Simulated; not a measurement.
# Cl6SnCs2, r2SCAN: a self-consistent calculation at fixed positions

Program: an electronic-structure code (development build), plane waves with its own PAW datasets. The cell is a known structure type with other elements put in, then strained and with its atoms displaced. It was generated, and needn't be a real material.

## Input

Lengths are in Å, energies in eV and positions fractional. Keys for the starting density, mixing and convergence are left out.

```yaml
crystal:
  lattice:
    - [0.111876, 5.460906, 5.345441]
    - [5.2487, 0.081306, 5.376011]
    - [5.202222, 5.444998, 0.127784]
  atoms:
    - { symbol: Cl, position: [0.753294, 0.24416, 0.253483] }
    - { symbol: Cl, position: [0.261397, 0.724964, 0.254116] }
    - { symbol: Cl, position: [0.272608, 0.738479, 0.737372] }
    - { symbol: Cl, position: [0.731033, 0.24476, 0.765802] }
    - { symbol: Cl, position: [0.258678, 0.243135, 0.761101] }
    - { symbol: Cl, position: [0.730228, 0.752747, 0.262834] }
    - { symbol: Sn, position: [0.518401, 0.504987, 0.477445] }
    - { symbol: Cs, position: [0.250418, 0.267042, 0.236454] }
    - { symbol: Cs, position: [0.738783, 0.755199, 0.743064] }
kpoints:
  mp_grid: { grid: [3, 3, 3], shift: [0.5, 0.0, 0.5] }
magnetization:
  spin_polarized: false
scf:
  occupations: { method: fermi_dirac }
  lower_state_search: "off"
hamiltonian:
  pseudopotentials: { kind: paw }
  xc: r2scan
basis:
  ecutwfc: 500
```

## Result

- Free energy: -23926.9605 eV per cell, -2658.5512 eV per atom (its zero depends on the PAW datasets)
- Energy extrapolated to zero smearing: -23926.9605 eV per cell
- Valence electrons: 74
- k-points at the start of the run: 14
- Spin: not polarised

Electrons near each atom are the smooth valence density's integral over a sphere (radii in Å: Cl 1.28, Sn 1.40, Cs 1.40). The spheres may overlap, only waves up to 11 Å⁻¹ are summed, and the values aren't ionic charges.

| Atom | Electrons |
|---|---|
| Cl 1 | 6.17 |
| Cl 2 | 6.17 |
| Cl 3 | 6.18 |
| Cl 4 | 6.16 |
| Cl 5 | 6.15 |
| Cl 6 | 6.20 |
| Sn 7 | 11.93 |
| Cs 8 | 6.68 |
| Cs 9 | 6.67 |

Long-wave Fourier components of the smooth valence density, as the integral over the cell of the density times exp(-iG·r), in electrons:

| h k l | d, Å | Re | Im |
|---|---|---|---|
| 1 1 1 | 6.233 | -11.8 | 0.08 |
| 0 1 0 | 6.109 | -12.8 | 0.22 |
| 1 0 0 | 6.056 | -15.0 | 1.22 |
| 0 0 1 | 6.034 | -11.5 | -1.49 |
| 1 0 1 | 5.411 | 10.4 | -1.52 |
| 1 1 0 | 5.294 | 10.2 | -0.70 |
| 0 1 1 | 5.168 | 10.3 | 0.02 |
| 2 1 1 | 3.819 | 8.92 | -2.13 |
| 1 1 2 | 3.760 | 8.62 | 0.94 |
| 1 2 1 | 3.755 | 8.64 | 0.27 |
| 0 1 -1 | 3.751 | 8.65 | -4.80 |
| 1 -1 0 | 3.715 | 8.85 | 2.14 |
| 1 0 -1 | 3.644 | 8.39 | -1.86 |
| 2 1 2 | 3.279 | -9.67 | -0.13 |

This state isn't known to be the ground state.
